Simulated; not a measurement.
# Cd6Lu2, r2SCAN: a self-consistent calculation at fixed positions

Program: an electronic-structure code (development build), plane waves with its own PAW datasets. The cell is strained, with displaced atoms. It was generated, and needn't be a real material.

## Input

Lengths are in Å, energies in eV and positions fractional. Keys for the starting density, mixing and convergence are left out.

```yaml
crystal:
  lattice:
    - [3.555359, 5.228691, -0.003316]
    - [3.550403, -5.225326, 0.003656]
    - [-0.000227, 0.003163, -4.745431]
  atoms:
    - { symbol: Cd, position: [0.30753, 0.122536, 0.738392] }
    - { symbol: Cd, position: [0.683905, 0.888851, 0.233506] }
    - { symbol: Cd, position: [0.117763, 0.31303, 0.238022] }
    - { symbol: Cd, position: [0.9, 0.716667, 0.744953] }
    - { symbol: Lu, position: [0.380591, 0.637661, 0.738824] }
    - { symbol: Lu, position: [0.627587, 0.370452, 0.246821] }
    - { symbol: Cd, position: [0.835454, 0.185851, 0.722902] }
    - { symbol: Cd, position: [0.183215, 0.815249, 0.227249] }
kpoints:
  mp_grid: { grid: [3, 3, 4], shift: [0.0, 0.0, 0.0] }
magnetization:
  spin_polarized: false
scf:
  occupations: { method: fermi_dirac }
  lower_state_search: "off"
hamiltonian:
  pseudopotentials: { kind: paw }
  xc: r2scan
basis:
  ecutwfc: 500
```

## Result

- Free energy: -79098.4584 eV per cell, -9887.3073 eV per atom (its zero depends on the PAW datasets)
- Energy extrapolated to zero smearing: -79098.4129 eV per cell
- Valence electrons: 170
- k-points at the start of the run: 19
- Spin: not polarised

Electrons near each atom are the smooth valence density's integral over a sphere (radii in Å: Cd 1.40, Lu 1.40). The spheres may overlap, only waves up to 11 Å⁻¹ are summed, and the values aren't ionic charges.

| Atom | Electrons |
|---|---|
| Cd 1 | 18.86 |
| Cd 2 | 18.86 |
| Cd 3 | 18.86 |
| Cd 4 | 18.85 |
| Lu 5 | 22.81 |
| Lu 6 | 22.78 |
| Cd 7 | 18.83 |
| Cd 8 | 18.85 |

Long-wave Fourier components of the smooth valence density, as its integral over the cell times exp(-iG·r), in electrons:

| h k l | d, Å | Re | Im |
|---|---|---|---|
| 1 0 0 | 5.879 | -1.26 | -2.05 |
| 0 1 0 | 5.874 | 0.27 | 0.75 |
| 1 -1 0 | 5.227 | 0.79 | 2.43 |
| 0 0 1 | 4.745 | -0.27 | -0.02 |
| 1 0 1 | 3.694 | 9.36 | 1.11 |
| 0 1 -1 | 3.693 | 9.82 | 0.72 |
| 1 0 -1 | 3.692 | -8.37 | -4.30 |
| 0 1 1 | 3.690 | -8.76 | 5.94 |
| 1 1 0 | 3.553 | 15.5 | 0.19 |
| 1 -1 1 | 3.516 | -4.19 | 2.79 |
| 1 -1 -1 | 3.511 | 4.75 | -5.40 |
| 2 -1 0 | 3.130 | -4.75 | -0.51 |
| 1 -2 0 | 3.127 | -2.67 | 0.85 |
| 2 0 0 | 2.940 | -28.3 | 0.15 |

This state isn't known to be the ground state.
